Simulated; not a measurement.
# Cu2Bi4S8K2, a composed functional: a self-consistent calculation at fixed positions

Program: an electronic-structure code (development build), plane waves with its own PAW datasets. The cell is strained, with displaced atoms. It was generated, and needn't be a real material.

## Input

Lengths are in Å, energies in eV and positions fractional. Keys for the starting density, mixing and convergence are left out.

```yaml
crystal:
  lattice:
    - [4.011365, -0.039535, 0.112099]
    - [2.073271, -6.920718, 0.181077]
    - [-0.396898, 0.258935, -14.058051]
  atoms:
    - { symbol: Cu, position: [0.151361, 0.691362, 0.514551] }
    - { symbol: Cu, position: [0.847077, 0.298404, 0.013343] }
    - { symbol: Bi, position: [0.401302, 0.21689, 0.817498] }
    - { symbol: Bi, position: [0.624115, 0.76999, 0.335933] }
    - { symbol: S, position: [0.274582, 0.487761, 0.364528] }
    - { symbol: S, position: [0.743165, 0.516667, 0.868414] }
    - { symbol: S, position: [0.222627, 0.476105, 0.63011] }
    - { symbol: S, position: [0.740519, 0.525802, 0.140208] }
    - { symbol: Bi, position: [0.673038, 0.675153, 0.698609] }
    - { symbol: Bi, position: [0.358976, 0.307767, 0.202797] }
    - { symbol: S, position: [0.01968, 0.985754, 0.779129] }
    - { symbol: S, position: [0.964236, 0.034445, 0.274856] }
    - { symbol: K, position: [0.103949, 0.767716, 0.994584] }
    - { symbol: K, position: [0.922353, 0.22876, 0.503392] }
    - { symbol: S, position: [0.419572, 0.148425, 0.998806] }
    - { symbol: S, position: [0.570089, 0.86509, 0.500805] }
kpoints:
  mp_grid: { grid: [5, 3, 2], shift: [0.0, 0.0, 0.5] }
magnetization:
  spin_polarized: false
scf:
  occupations: { method: fermi_dirac }
  lower_state_search: "off"
hamiltonian:
  pseudopotentials: { kind: paw }
  xc: { exchange: { rpw86: 0.29, pbe: 0.71 }, correlation: lda }
basis:
  ecutwfc: 420
```

## Result

- Free energy: -73927.2823 eV per cell, -4620.4551 eV per atom (its zero depends on the PAW datasets)
- Energy extrapolated to zero smearing: -73927.2752 eV per cell
- Valence electrons: 164
- k-points at the start of the run: 15
- Spin: not polarised

Electrons near each atom are the smooth valence density's integral over a sphere (radii in Å: Cu 1.40, Bi 1.40, S 1.32, K 1.40). The spheres may overlap, only waves up to 11 Å⁻¹ are summed, and the values aren't ionic charges.

| Atom | Electrons |
|---|---|
| Cu 1 | 18.72 |
| Cu 2 | 18.73 |
| Bi 3 | 12.73 |
| Bi 4 | 12.76 |
| S 5 | 5.44 |
| S 6 | 5.36 |
| S 7 | 5.52 |
| S 8 | 5.42 |
| Bi 9 | 12.74 |
| Bi 10 | 12.72 |
| S 11 | 5.39 |
| S 12 | 5.31 |
| K 13 | 7.84 |
| K 14 | 7.86 |
| S 15 | 5.48 |
| S 16 | 5.56 |

Long-wave Fourier components of the smooth valence density, as its integral over the cell times exp(-iG·r), in electrons:

| h k l | d, Å | Re | Im |
|---|---|---|---|
| 0 0 1 | 14.035 | -1.80 | 0.95 |
| 0 0 2 | 7.017 | 13.3 | 3.70 |
| 0 1 0 | 6.897 | -19.8 | -1.45 |
| 0 1 -1 | 6.279 | 5.59 | -42.7 |
| 0 1 1 | 6.104 | -2.40 | -42.1 |
| 0 1 -2 | 5.009 | -2.95 | -10.6 |
| 0 1 2 | 4.833 | -6.60 | 15.5 |
| 0 0 3 | 4.678 | 0.45 | -0.26 |
| 0 1 -3 | 3.937 | -2.59 | 9.52 |
| 1 1 0 | 3.866 | 0.12 | 0.97 |
| 1 0 0 | 3.829 | 3.59 | 1.76 |
| 0 1 3 | 3.809 | 0.17 | 6.68 |
| 1 1 -1 | 3.789 | 1.04 | -11.1 |
| 1 0 -1 | 3.735 | -0.25 | 13.3 |

This state isn't known to be the ground state.
